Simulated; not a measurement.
# Lu4Sn4Rh4, LDA with spin-orbit coupling: a self-consistent calculation at fixed positions

Program: an electronic-structure code (development build), plane waves with its own PAW datasets. The cell is a known structure type with other elements put in, at an estimated volume. It was generated, and needn't be a real material.

## Input

Lengths are in Å, energies in eV and positions fractional. Keys for the starting density, mixing and convergence are left out.

```yaml
crystal:
  lattice:
    - [6.888084, 0.0, 0.0]
    - [0.0, 4.122273, 0.0]
    - [0.0, 0.0, 8.463672]
  atoms:
    - { symbol: Lu, position: [0.03837, 0.25, 0.82488] }
    - { symbol: Lu, position: [0.46163, 0.75, 0.32488] }
    - { symbol: Lu, position: [0.53837, 0.25, 0.67512] }
    - { symbol: Lu, position: [0.96163, 0.75, 0.17512] }
    - { symbol: Sn, position: [0.14215, 0.25, 0.44103] }
    - { symbol: Sn, position: [0.35785, 0.75, 0.94103] }
    - { symbol: Sn, position: [0.64215, 0.25, 0.05897] }
    - { symbol: Sn, position: [0.85785, 0.75, 0.55897] }
    - { symbol: Rh, position: [0.74589, 0.25, 0.36541] }
    - { symbol: Rh, position: [0.75411, 0.75, 0.86541] }
    - { symbol: Rh, position: [0.24589, 0.25, 0.13459] }
    - { symbol: Rh, position: [0.25411, 0.75, 0.63459] }
kpoints:
  mp_grid: { grid: [3, 5, 2], shift: [0.0, 0.0, 0.0] }
magnetization:
  noncollinear: true
  spin_orbit: true
scf:
  occupations: { method: fermi_dirac }
hamiltonian:
  pseudopotentials: { kind: paw_fr }
  xc: lda
basis:
  ecutwfc: 420
```

## Result

- Free energy: -106695.4616 eV per cell, -8891.2885 eV per atom (its zero depends on the PAW datasets)
- Energy extrapolated to zero smearing: -106695.3593 eV per cell
- Valence electrons: 224
- k-points at the start of the run: 12
- Spin: spinor wavefunctions, with every site's spin moment under 0.01 μB

Electrons near each atom are the smooth valence density's integral over a sphere (radii in Å: Lu 1.40, Sn 1.40, Rh 1.40). The spheres may overlap, only waves up to 11 Å⁻¹ are summed, and the values aren't ionic charges.

| Atom | Electrons |
|---|---|
| Lu 1 | 22.94 |
| Lu 2 | 22.94 |
| Lu 3 | 22.94 |
| Lu 4 | 22.94 |
| Sn 5 | 12.49 |
| Sn 6 | 12.49 |
| Sn 7 | 12.49 |
| Sn 8 | 12.49 |
| Rh 9 | 16.41 |
| Rh 10 | 16.41 |
| Rh 11 | 16.41 |
| Rh 12 | 16.41 |

Long-wave Fourier components of the smooth valence density, as its integral over the cell times exp(-iG·r), in electrons:

| h k l | d, Å | Re | Im |
|---|---|---|---|
| 1 0 1 | 5.342 | 12.4 | 0.00 |
| 1 0 -1 | 5.342 | 12.4 | 0.00 |
| 0 0 2 | 4.232 | -23.5 | 0.00 |
| 0 1 1 | 3.706 | 16.9 | 0.00 |
| 0 1 -1 | 3.706 | -16.9 | 0.00 |
| 1 0 2 | 3.606 | -14.5 | 0.00 |
| 1 0 -2 | 3.606 | 14.5 | 0.00 |
| 2 0 0 | 3.444 | 9.87 | 0.00 |
| 1 1 1 | 3.264 | -12.8 | 0.00 |
| 1 1 -1 | 3.264 | -12.8 | 0.00 |
| 1 -1 1 | 3.264 | 12.8 | 0.00 |
| 1 -1 -1 | 3.264 | 12.8 | 0.00 |
| 2 0 1 | 3.190 | 15.4 | 0.00 |
| 2 0 -1 | 3.190 | -15.4 | 0.00 |

This state isn't known to be the ground state.
